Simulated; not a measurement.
# SiMg2O4, PBE: a self-consistent calculation at fixed positions

Program: an electronic-structure code (development build), plane waves with its own PAW datasets. The cell is strained, with displaced atoms. It was generated, and needn't be a real material.

## Input

Lengths are in Å, energies in eV and positions fractional. Keys for the starting density, mixing and convergence are left out.

```yaml
crystal:
  lattice:
    - [0.016721, 3.608544, -0.037409]
    - [3.466272, 0.016721, -0.034636]
    - [1.793056, 1.86832, -5.250471]
  atoms:
    - { symbol: Si, position: [0.018723, 0.99815, 0.020751] }
    - { symbol: Mg, position: [0.36509, 0.338995, 0.246104] }
    - { symbol: Mg, position: [0.636451, 0.646317, 0.748387] }
    - { symbol: O, position: [0.525217, 0.057299, 0.987926] }
    - { symbol: O, position: [0.019929, 0.502413, 0.006081] }
    - { symbol: O, position: [0.153064, 0.149661, 0.661208] }
    - { symbol: O, position: [0.820701, 0.800709, 0.360337] }
kpoints:
  mp_grid: { grid: [5, 6, 4], shift: [0.5, 0.0, 0.5] }
magnetization:
  spin_polarized: false
scf:
  occupations: { method: cold, width: 0.0971 }
  lower_state_search: "off"
hamiltonian:
  pseudopotentials: { kind: paw }
  xc: pbe
basis:
  ecutwfc: 420
```

## Result

- Free energy: -6758.5488 eV per cell, -965.5070 eV per atom (its zero depends on the PAW datasets)
- Energy extrapolated to zero smearing: -6758.5488 eV per cell
- Valence electrons: 48
- k-points at the start of the run: 60
- Spin: not polarised

Electrons near each atom are the smooth valence density's integral over a sphere (radii in Å: Si 1.40, Mg 1.40, O 0.95). The spheres may overlap, only waves up to 11 Å⁻¹ are summed, and the values aren't ionic charges.

| Atom | Electrons |
|---|---|
| Si 1 | 6.45 |
| Mg 2 | 9.38 |
| Mg 3 | 9.38 |
| O 4 | 5.97 |
| O 5 | 6.01 |
| O 6 | 5.72 |
| O 7 | 5.76 |

Long-wave Fourier components of the smooth valence density, as the integral over the cell of the density times exp(-iG·r), in electrons:

| h k l | d, Å | Re | Im |
|---|---|---|---|
| 0 0 1 | 5.213 | 6.85 | 0.39 |
| 1 0 1 | 3.432 | -6.07 | -0.81 |
| 1 0 0 | 3.388 | -3.55 | 0.43 |
| 0 1 1 | 3.308 | -6.77 | -1.64 |
| 0 1 0 | 3.269 | -3.09 | -1.34 |
| 0 0 2 | 2.606 | -7.15 | -0.02 |
| 1 0 2 | 2.530 | 0.93 | -0.35 |
| 1 1 1 | 2.511 | 13.3 | 4.41 |
| 1 -1 0 | 2.488 | 13.3 | -1.69 |
| 0 1 2 | 2.478 | -0.29 | -0.20 |
| 1 0 -1 | 2.477 | 2.47 | -0.81 |
| 0 1 -1 | 2.430 | 3.11 | -3.06 |
| 1 1 2 | 2.288 | -7.95 | 1.82 |
| 1 -1 1 | 2.246 | -12.4 | 0.12 |

This state isn't known to be the ground state.
